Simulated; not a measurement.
# TiCo5, a composed functional: a self-consistent calculation at fixed positions

Program: an electronic-structure code (development build), plane waves with its own PAW datasets. The cell is a known structure type with other elements put in, at an estimated volume. It was generated, and needn't be a real material.

## Input

Lengths are in Å, energies in eV and positions fractional. Keys for the starting density, mixing and convergence are left out.

```yaml
crystal:
  lattice:
    - [4.74033705, 0.0, 0.0]
    - [-2.37016802, 4.10525328, 0.0]
    - [0.0, 0.0, 3.75663662]
  atoms:
    - { symbol: Ti, position: [0.0, 0.0, 0.0] }
    - { symbol: Co, position: [0.3333, 0.6667, 0.0] }
    - { symbol: Co, position: [0.6666, 0.3333, 0.0] }
    - { symbol: Co, position: [0.5, 0.0, 0.5] }
    - { symbol: Co, position: [0.5, 0.5, 0.5] }
    - { symbol: Co, position: [0.0, 0.5, 0.5] }
kpoints:
  mp_grid: { grid: [5, 5, 5], shift: [0.0, 0.0, 0.5] }
magnetization:
  spin_polarized: false
scf:
  occupations: { method: fermi_dirac }
  lower_state_search: "off"
hamiltonian:
  pseudopotentials: { kind: paw }
  xc: { exchange: pbe, correlation: lda }
basis:
  ecutwfc: 420
```

## Result

- Free energy: -28298.1555 eV per cell, -4716.3592 eV per atom (its zero depends on the PAW datasets)
- Energy extrapolated to zero smearing: -28297.9780 eV per cell
- Valence electrons: 97
- k-points at the start of the run: 27
- Spin: not polarised

Electrons near each atom are the smooth valence density's integral over a sphere (radii in Å: Ti 1.40, Co 1.39). The spheres may overlap, only waves up to 11 Å⁻¹ are summed, and the values aren't ionic charges.

| Atom | Electrons |
|---|---|
| Ti 1 | 10.69 |
| Co 2 | 17.16 |
| Co 3 | 17.16 |
| Co 4 | 17.13 |
| Co 5 | 17.12 |
| Co 6 | 17.12 |

Long-wave Fourier components of the smooth valence density, as its integral over the cell times exp(-iG·r), in electrons:

| h k l | d, Å | Re | Im |
|---|---|---|---|
| 0 1 0 | 4.105 | -19.8 | 0.00 |
| 1 0 0 | 4.105 | -19.8 | 0.00 |
| 1 -1 0 | 4.105 | -19.8 | 0.00 |
| 0 0 1 | 3.757 | -5.37 | 0.00 |
| 0 1 1 | 2.771 | 6.80 | 0.00 |
| 0 1 -1 | 2.771 | 6.80 | 0.00 |
| 1 0 1 | 2.771 | 6.79 | 0.00 |
| 1 0 -1 | 2.771 | 6.79 | 0.00 |
| 1 -1 1 | 2.771 | 6.79 | 0.00 |
| 1 -1 -1 | 2.771 | 6.79 | 0.00 |
| 1 1 0 | 2.370 | 16.7 | 0.01 |
| 1 -2 0 | 2.370 | 16.7 | 0.01 |
| 2 -1 0 | 2.370 | 16.7 | 0.01 |
| 0 2 0 | 2.053 | 24.5 | 0.00 |

This state isn't known to be the ground state.
